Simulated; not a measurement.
# NiO2Ag2, PBE: a self-consistent calculation at fixed positions

Program: an electronic-structure code (development build), plane waves with its own PAW datasets. The cell is strained, with displaced atoms. It was generated, and needn't be a real material.

## Input

Lengths are in Å, energies in eV and positions fractional. Keys for the starting density, mixing and convergence are left out.

```yaml
crystal:
  lattice:
    - [-0.012368, 3.003948, 0.001614]
    - [2.607893, -1.512685, 0.006377]
    - [-0.896267, 1.501098, -8.315614]
  atoms:
    - { symbol: Ni, position: [0.000522, 0.014745, 0.001168], spin: 0.17 }
    - { symbol: O, position: [0.396628, 0.663392, 0.879509] }
    - { symbol: O, position: [0.610334, 0.351446, 0.12492] }
    - { symbol: Ag, position: [0.797501, 0.228639, 0.635925] }
    - { symbol: Ag, position: [0.223042, 0.788363, 0.361838] }
kpoints:
  mp_grid: { grid: [7, 7, 2], shift: [0.0, 0.5, 0.5] }
magnetization:
  spin_polarized: true
scf:
  occupations: { method: fermi_dirac }
hamiltonian:
  pseudopotentials: { kind: paw }
  xc: pbe
basis:
  ecutwfc: 420
```

## Result

- Free energy: -22152.7275 eV per cell, -4430.5455 eV per atom (its zero depends on the PAW datasets)
- Valence electrons: 68
- Spin: collinear
- Total spin moment of the cell: about -0.8 μB

Electrons near each atom are the smooth valence density's integral over a sphere (radii in Å: Ni 1.38, O 0.95, Ag 1.40). The spheres may overlap, only waves up to 11 Å⁻¹ are summed, and the values aren't ionic charges. The spin moments are the program's own, from other spheres that don't overlap.

| Atom | Electrons | Spin moment, μB |
|---|---|---|
| Ni 1 | 18.01 | -0.60 |
| O 2 | 5.54 | -0.05 |
| O 3 | 5.55 | -0.04 |
| Ag 4 | 17.92 | -0.01 |
| Ag 5 | 17.93 | 0.00 |

Long-wave Fourier components of the smooth valence density, as the integral over the cell of the density times exp(-iG·r), in electrons:

| h k l | d, Å | Re | Im |
|---|---|---|---|
| 0 0 1 | 8.314 | 2.16 | -0.41 |
| 0 0 2 | 4.157 | 11.0 | -0.29 |
| 0 0 3 | 2.771 | 27.3 | 0.37 |
| 1 -1 1 | 2.597 | 12.9 | 0.93 |
| 0 1 0 | 2.586 | 12.2 | -1.17 |
| 1 0 0 | 2.579 | 11.4 | -0.24 |
| 1 -1 0 | 2.554 | -8.46 | 1.31 |
| 0 1 -1 | 2.550 | -5.38 | 0.06 |
| 1 0 1 | 2.536 | -8.14 | 1.02 |
| 1 -1 2 | 2.410 | 15.8 | 0.95 |
| 1 0 -1 | 2.397 | 16.7 | -0.76 |
| 0 1 1 | 2.396 | 17.6 | -1.35 |
| 0 1 -2 | 2.312 | 36.2 | -2.29 |
| 1 -1 -1 | 2.311 | 34.2 | 0.96 |

This state isn't known to be the ground state.
